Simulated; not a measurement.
# Dy4In2Br4, r2SCAN: a self-consistent calculation at fixed positions

Program: an electronic-structure code (development build), plane waves with its own PAW datasets. The cell is a known structure type with other elements put in, at an estimated volume. It was generated, and needn't be a real material.

## Input

Lengths are in Å, energies in eV and positions fractional. Keys for the starting density, mixing and convergence are left out.

```yaml
crystal:
  lattice:
    - [7.915675, 0.0, 0.0]
    - [0.0, 7.915675, 0.0]
    - [0.0, 0.0, 4.52346]
  atoms:
    - { symbol: Dy, position: [0.17813, 0.67813, 0.5] }
    - { symbol: Dy, position: [0.32187, 0.17813, 0.5] }
    - { symbol: Dy, position: [0.82187, 0.32187, 0.5] }
    - { symbol: Dy, position: [0.67813, 0.82187, 0.5] }
    - { symbol: In, position: [0.0, 0.0, 0.0] }
    - { symbol: In, position: [0.5, 0.5, 0.0] }
    - { symbol: Br, position: [0.37847, 0.87847, 0.0] }
    - { symbol: Br, position: [0.12153, 0.37847, 0.0] }
    - { symbol: Br, position: [0.62153, 0.12153, 0.0] }
    - { symbol: Br, position: [0.87847, 0.62153, 0.0] }
kpoints:
  mp_grid: { grid: [3, 3, 4], shift: [0.0, 0.0, 0.0] }
magnetization:
  spin_polarized: false
scf:
  occupations: { method: fermi_dirac }
  lower_state_search: standard
hamiltonian:
  pseudopotentials: { kind: paw }
  xc: r2scan
basis:
  ecutwfc: 500
```

## Result

- Free energy: -64855.8345 eV per cell, -6485.5835 eV per atom (its zero depends on the PAW datasets)
- Energy extrapolated to zero smearing: -64855.0678 eV per cell
- Valence electrons: 134
- k-points at the start of the run: 9
- Spin: not polarised

Electrons near each atom are the smooth valence density's integral over a sphere (radii in Å: Dy 1.40, In 1.40, Br 1.40). The spheres may overlap, only waves up to 11 Å⁻¹ are summed, and the values aren't ionic charges.

| Atom | Electrons |
|---|---|
| Dy 1 | 17.79 |
| Dy 2 | 17.79 |
| Dy 3 | 17.79 |
| Dy 4 | 17.79 |
| In 5 | 11.43 |
| In 6 | 11.43 |
| Br 7 | 6.19 |
| Br 8 | 6.19 |
| Br 9 | 6.19 |
| Br 10 | 6.19 |

Long-wave Fourier components of the smooth valence density, as its integral over the cell times exp(-iG·r), in electrons:

| h k l | d, Å | Re | Im |
|---|---|---|---|
| 1 1 0 | 5.597 | -2.17 | 0.00 |
| 1 -1 0 | 5.597 | -2.17 | 0.00 |
| 0 0 1 | 4.524 | -24.5 | 0.00 |
| 0 2 0 | 3.958 | -17.3 | 0.00 |
| 2 0 0 | 3.958 | -17.3 | 0.00 |
| 1 2 0 | 3.540 | -29.5 | 0.00 |
| 1 -2 0 | 3.540 | 29.5 | 0.00 |
| 2 1 0 | 3.540 | 29.5 | 0.00 |
| 2 -1 0 | 3.540 | -29.5 | 0.00 |
| 1 1 1 | 3.518 | 20.0 | 0.00 |
| 1 1 -1 | 3.518 | 20.0 | 0.00 |
| 1 -1 1 | 3.518 | 20.0 | 0.00 |
| 1 -1 -1 | 3.518 | 20.0 | 0.00 |
| 0 2 1 | 2.979 | 46.6 | 0.00 |

This state isn't known to be the ground state.
